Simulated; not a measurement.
# Cs4Si2As4, PBE: a self-consistent calculation at fixed positions

Program: an electronic-structure code (development build), plane waves with its own PAW datasets. The cell is strained, with displaced atoms. It was generated, and needn't be a real material.

## Input

Lengths are in Å, energies in eV and positions fractional. Keys for the starting density, mixing and convergence are left out.

```yaml
crystal:
  lattice:
    - [0.009, 0.010357, 6.421498]
    - [7.134187, -3.856788, 3.214753]
    - [7.129997, 3.865953, -3.194531]
  atoms:
    - { symbol: Cs, position: [0.303973, 0.067714, 0.668497] }
    - { symbol: Cs, position: [0.701483, 0.007684, 0.300221] }
    - { symbol: Cs, position: [0.109639, 0.694677, 0.994248] }
    - { symbol: Cs, position: [0.87767, 0.325366, 0.964409] }
    - { symbol: Si, position: [0.296978, 0.50229, 0.540205] }
    - { symbol: Si, position: [0.765109, 0.497356, 0.493347] }
    - { symbol: As, position: [0.304292, 0.743937, 0.428929] }
    - { symbol: As, position: [0.716171, 0.208381, 0.577091] }
    - { symbol: As, position: [0.186289, 0.449814, 0.739266] }
    - { symbol: As, position: [0.87707, 0.546337, 0.253809] }
kpoints:
  mp_grid: { grid: [4, 3, 3], shift: [0.5, 0.0, 0.0] }
magnetization:
  spin_polarized: false
scf:
  occupations: { method: fermi_dirac }
  lower_state_search: "off"
hamiltonian:
  pseudopotentials: { kind: paw }
  xc: pbe
basis:
  ecutwfc: 420
```

## Result

- Free energy: -43381.0622 eV per cell, -4338.1062 eV per atom (its zero depends on the PAW datasets)
- Energy extrapolated to zero smearing: -43381.0541 eV per cell
- Valence electrons: 104
- k-points at the start of the run: 18
- Spin: not polarised

Electrons near each atom are the smooth valence density's integral over a sphere (radii in Å: Cs 1.40, Si 1.40, As 1.40). The spheres may overlap, only waves up to 11 Å⁻¹ are summed, and the values aren't ionic charges.

| Atom | Electrons |
|---|---|
| Cs 1 | 6.73 |
| Cs 2 | 6.71 |
| Cs 3 | 6.70 |
| Cs 4 | 6.71 |
| Si 5 | 3.97 |
| Si 6 | 3.20 |
| As 7 | 14.35 |
| As 8 | 13.99 |
| As 9 | 14.36 |
| As 10 | 14.04 |

Long-wave Fourier components of the smooth valence density, as its integral over the cell times exp(-iG·r), in electrons:

| h k l | d, Å | Re | Im |
|---|---|---|---|
| 0 1 1 | 7.132 | 17.8 | 1.25 |
| 0 0 1 | 6.802 | -23.9 | 2.35 |
| 0 1 0 | 6.795 | -21.8 | -2.75 |
| 1 1 0 | 5.862 | 2.62 | 7.42 |
| 1 0 -1 | 5.849 | -3.65 | 4.40 |
| 1 0 0 | 4.948 | 11.7 | -1.92 |
| 1 1 -1 | 4.933 | -4.16 | -3.31 |
| 1 1 1 | 4.071 | -25.4 | 0.00 |
| 1 -1 -1 | 4.060 | 25.6 | -9.85 |
| 1 2 0 | 4.059 | 17.9 | 2.52 |
| 1 0 -2 | 4.054 | -16.6 | -0.30 |
| 0 1 2 | 4.053 | -8.36 | -0.02 |
| 0 2 1 | 4.048 | -3.14 | 6.32 |
| 0 1 -1 | 3.866 | -24.1 | 0.74 |

This state isn't known to be the ground state.
